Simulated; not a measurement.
# Pr8P6, a composed functional: a self-consistent calculation at fixed positions

Program: an electronic-structure code (development build), plane waves with its own PAW datasets. The cell is a known structure type with other elements put in, at an estimated volume. It was generated, and needn't be a real material.

## Input

Lengths are in Å, energies in eV and positions fractional. Keys for the starting density, mixing and convergence are left out.

```yaml
crystal:
  lattice:
    - [-4.504863, 4.504863, 4.504863]
    - [4.504863, -4.504863, 4.504863]
    - [4.504863, 4.504863, -4.504863]
  atoms:
    - { symbol: Pr, position: [0.13596, 0.13596, 0.13596] }
    - { symbol: Pr, position: [0.86404, 0.5, 0.0] }
    - { symbol: Pr, position: [0.5, 0.0, 0.36404] }
    - { symbol: Pr, position: [0.0, 0.86404, 0.5] }
    - { symbol: Pr, position: [0.36404, 0.5, 0.0] }
    - { symbol: Pr, position: [0.63596, 0.63596, 0.63596] }
    - { symbol: Pr, position: [0.0, 0.36404, 0.5] }
    - { symbol: Pr, position: [0.5, 0.0, 0.86404] }
    - { symbol: P, position: [0.25, 0.625, 0.375] }
    - { symbol: P, position: [0.375, 0.25, 0.625] }
    - { symbol: P, position: [0.75, 0.875, 0.125] }
    - { symbol: P, position: [0.125, 0.75, 0.875] }
    - { symbol: P, position: [0.625, 0.375, 0.25] }
    - { symbol: P, position: [0.875, 0.125, 0.75] }
kpoints:
  mp_grid: { grid: [3, 3, 3], shift: [0.0, 0.0, 0.0] }
magnetization:
  spin_polarized: false
scf:
  occupations: { method: fermi_dirac }
  lower_state_search: standard
hamiltonian:
  pseudopotentials: { kind: paw }
  xc: { exchange: r2scan, correlation: pbe }
basis:
  ecutwfc: 500
```

## Result

- Free energy: -60147.5505 eV per cell, -4296.2536 eV per atom (its zero depends on the PAW datasets)
- Energy extrapolated to zero smearing: -60146.4328 eV per cell
- Valence electrons: 134
- k-points at the start of the run: 4
- Spin: not polarised

Electrons near each atom are the smooth valence density's integral over a sphere (radii in Å: Pr 1.40, P 1.39). The spheres may overlap, only waves up to 11 Å⁻¹ are summed, and the values aren't ionic charges.

| Atom | Electrons |
|---|---|
| Pr 1 | 10.39 |
| Pr 2 | 10.39 |
| Pr 3 | 10.39 |
| Pr 4 | 10.39 |
| Pr 5 | 10.39 |
| Pr 6 | 10.39 |
| Pr 7 | 10.39 |
| Pr 8 | 10.39 |
| P 9 | 4.54 |
| P 10 | 4.54 |
| P 11 | 4.54 |
| P 12 | 4.54 |
| P 13 | 4.54 |
| P 14 | 4.54 |

Long-wave Fourier components of the smooth valence density, as its integral over the cell times exp(-iG·r), in electrons:

| h k l | d, Å | Re | Im |
|---|---|---|---|
| 1 0 -2 | 3.678 | 10.8 | 6.64 |
| 1 -2 0 | 3.678 | -10.8 | -6.64 |
| 1 -2 1 | 3.678 | 10.8 | 6.64 |
| 2 -1 0 | 3.678 | 10.8 | -6.64 |
| 2 -1 -1 | 3.678 | 10.8 | -6.64 |
| 0 1 1 | 3.678 | -10.8 | -6.64 |
| 0 1 -2 | 3.678 | -10.8 | -6.64 |
| 0 2 -1 | 3.678 | 10.8 | -6.64 |
| 1 0 1 | 3.678 | -10.8 | -6.64 |
| 1 1 0 | 3.678 | -10.8 | -6.64 |
| 1 1 -2 | 3.678 | 10.8 | 6.64 |
| 2 0 -1 | 3.678 | -10.8 | 6.64 |
| 2 0 -2 | 3.185 | 16.7 | 0.00 |
| 2 -2 0 | 3.185 | 16.7 | 0.00 |

This state isn't known to be the ground state.
